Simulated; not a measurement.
# Pt4Ag4Sb4, LDA: a self-consistent calculation at fixed positions

Program: an electronic-structure code (development build), plane waves with its own PAW datasets. The cell is a known structure type with other elements put in, at an estimated volume. It was generated, and needn't be a real material.

## Input

Lengths are in Å, energies in eV and positions fractional. Keys for the starting density, mixing and convergence are left out.

```yaml
crystal:
  lattice:
    - [7.18579, 0.0, 0.0]
    - [0.0, 4.290256, 0.0]
    - [0.0, 0.0, 8.272276]
  atoms:
    - { symbol: Pt, position: [0.14473, 0.25, 0.06331] }
    - { symbol: Pt, position: [0.35527, 0.75, 0.56331] }
    - { symbol: Pt, position: [0.64473, 0.25, 0.43669] }
    - { symbol: Pt, position: [0.85527, 0.75, 0.93669] }
    - { symbol: Ag, position: [0.02709, 0.25, 0.68275] }
    - { symbol: Ag, position: [0.47291, 0.75, 0.18275] }
    - { symbol: Ag, position: [0.52709, 0.25, 0.81725] }
    - { symbol: Ag, position: [0.97291, 0.75, 0.31725] }
    - { symbol: Sb, position: [0.25502, 0.25, 0.3786] }
    - { symbol: Sb, position: [0.24498, 0.75, 0.8786] }
    - { symbol: Sb, position: [0.75502, 0.25, 0.1214] }
    - { symbol: Sb, position: [0.74498, 0.75, 0.6214] }
kpoints:
  mp_grid: { grid: [3, 4, 2], shift: [0.0, 0.5, 0.5] }
magnetization:
  spin_polarized: false
scf:
  occupations: { method: cold, width: 0.1077 }
  lower_state_search: "off"
hamiltonian:
  pseudopotentials: { kind: paw }
  xc: lda
basis:
  ecutwfc: 420
```

## Result

- Free energy: -104154.5653 eV per cell, -8679.5471 eV per atom (its zero depends on the PAW datasets)
- Energy extrapolated to zero smearing: -104154.5665 eV per cell
- Valence electrons: 208
- k-points at the start of the run: 4
- Spin: not polarised

Electrons near each atom are the smooth valence density's integral over a sphere (radii in Å: Pt 1.40, Ag 1.40, Sb 1.40). The spheres may overlap, only waves up to 11 Å⁻¹ are summed, and the values aren't ionic charges.

| Atom | Electrons |
|---|---|
| Pt 1 | 16.89 |
| Pt 2 | 16.89 |
| Pt 3 | 16.89 |
| Pt 4 | 16.89 |
| Ag 5 | 17.92 |
| Ag 6 | 17.92 |
| Ag 7 | 17.92 |
| Ag 8 | 17.92 |
| Sb 9 | 13.12 |
| Sb 10 | 13.12 |
| Sb 11 | 13.12 |
| Sb 12 | 13.12 |

Long-wave Fourier components of the smooth valence density, as its integral over the cell times exp(-iG·r), in electrons:

| h k l | d, Å | Re | Im |
|---|---|---|---|
| 1 0 1 | 5.425 | 8.98 | 0.00 |
| 1 0 -1 | 5.425 | 8.98 | 0.00 |
| 0 0 2 | 4.136 | 0.15 | 0.00 |
| 0 1 1 | 3.808 | 3.96 | 0.00 |
| 0 1 -1 | 3.808 | -3.96 | 0.00 |
| 2 0 0 | 3.593 | 0.61 | 0.00 |
| 1 0 2 | 3.585 | 4.70 | 0.00 |
| 1 0 -2 | 3.585 | -4.70 | 0.00 |
| 1 1 1 | 3.365 | -3.19 | 0.00 |
| 1 1 -1 | 3.365 | -3.19 | 0.00 |
| 1 -1 1 | 3.365 | 3.19 | 0.00 |
| 1 -1 -1 | 3.365 | 3.19 | 0.00 |
| 2 0 1 | 3.296 | 0.28 | 0.00 |
| 2 0 -1 | 3.296 | -0.28 | 0.00 |

This state isn't known to be the ground state.
